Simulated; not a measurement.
# BaK2P2, a composed functional: a self-consistent calculation at fixed positions

Program: an electronic-structure code (development build), plane waves with its own PAW datasets. The cell is a known structure type with other elements put in, then strained and with its atoms displaced. It was generated, and needn't be a real material.

## Input

Lengths are in Å, energies in eV and positions fractional. Keys for the starting density, mixing and convergence are left out.

```yaml
crystal:
  lattice:
    - [0.055855, 5.122352, 0.059529]
    - [5.043539, 0.055855, -0.019442]
    - [2.57265, 2.518825, -5.812836]
  atoms:
    - { symbol: Ba, position: [0.007021, 0.024902, 0.995328] }
    - { symbol: K, position: [0.746782, 0.245907, 0.521124] }
    - { symbol: K, position: [0.239397, 0.730132, 0.520891] }
    - { symbol: P, position: [0.380218, 0.39963, 0.229695] }
    - { symbol: P, position: [0.624736, 0.620192, 0.75534] }
kpoints:
  mp_grid: { grid: [2, 3, 2], shift: [0, 0, 0] }
magnetization:
  spin_polarized: false
scf:
  occupations: { method: cold, width: 0.0551 }
hamiltonian:
  pseudopotentials: { kind: paw }
  xc:
    exchange: pbe
    correlation: pbe
    exx: { coeff: 0.412, omega: 0.266 }
basis:
  ecutwfc: 420
```

## Result

The hybrid ran on the mesh above. Its free energy and density were then corrected to a 4×4×3 mesh, by adding the change that a PBE run showed between the two meshes.

- Free energy: -10549.3171 eV per cell, -2109.8634 eV per atom (its zero depends on the PAW datasets)
- Valence electrons: 38
- k-points at the start of the run: 8
- Spin: not polarised

Electrons near each atom are the smooth valence density's integral over a sphere (radii in Å: Ba 1.40, K 1.40, P 1.39). The spheres may overlap, only waves up to 11 Å⁻¹ are summed, and the values aren't ionic charges.

| Atom | Electrons |
|---|---|
| Ba 1 | 7.27 |
| K 2 | 7.99 |
| K 3 | 7.99 |
| P 4 | 4.24 |
| P 5 | 4.33 |

Long-wave Fourier components of the smooth valence density, as its integral over the cell times exp(-iG·r), in electrons:

| h k l | d, Å | Re | Im |
|---|---|---|---|
| 0 0 1 | 5.832 | -6.99 | 2.17 |
| 1 0 0 | 4.730 | 1.17 | -0.15 |
| 1 0 1 | 4.648 | 0.30 | -0.25 |
| 0 1 1 | 4.642 | 1.64 | -0.74 |
| 0 1 0 | 4.615 | -0.22 | -0.62 |
| 1 1 1 | 3.633 | -2.32 | -0.77 |
| 1 -1 0 | 3.554 | -2.50 | 1.08 |
| 1 0 -1 | 3.132 | 6.27 | -0.46 |
| 1 1 0 | 3.099 | 14.2 | 0.45 |
| 0 1 2 | 3.091 | 5.95 | -0.18 |
| 1 1 2 | 3.069 | 13.9 | -1.94 |
| 0 1 -1 | 3.067 | 6.39 | -0.79 |
| 1 -1 -1 | 3.065 | 13.8 | 1.28 |
| 1 0 2 | 3.061 | 6.30 | 0.17 |

This state isn't known to be the ground state.
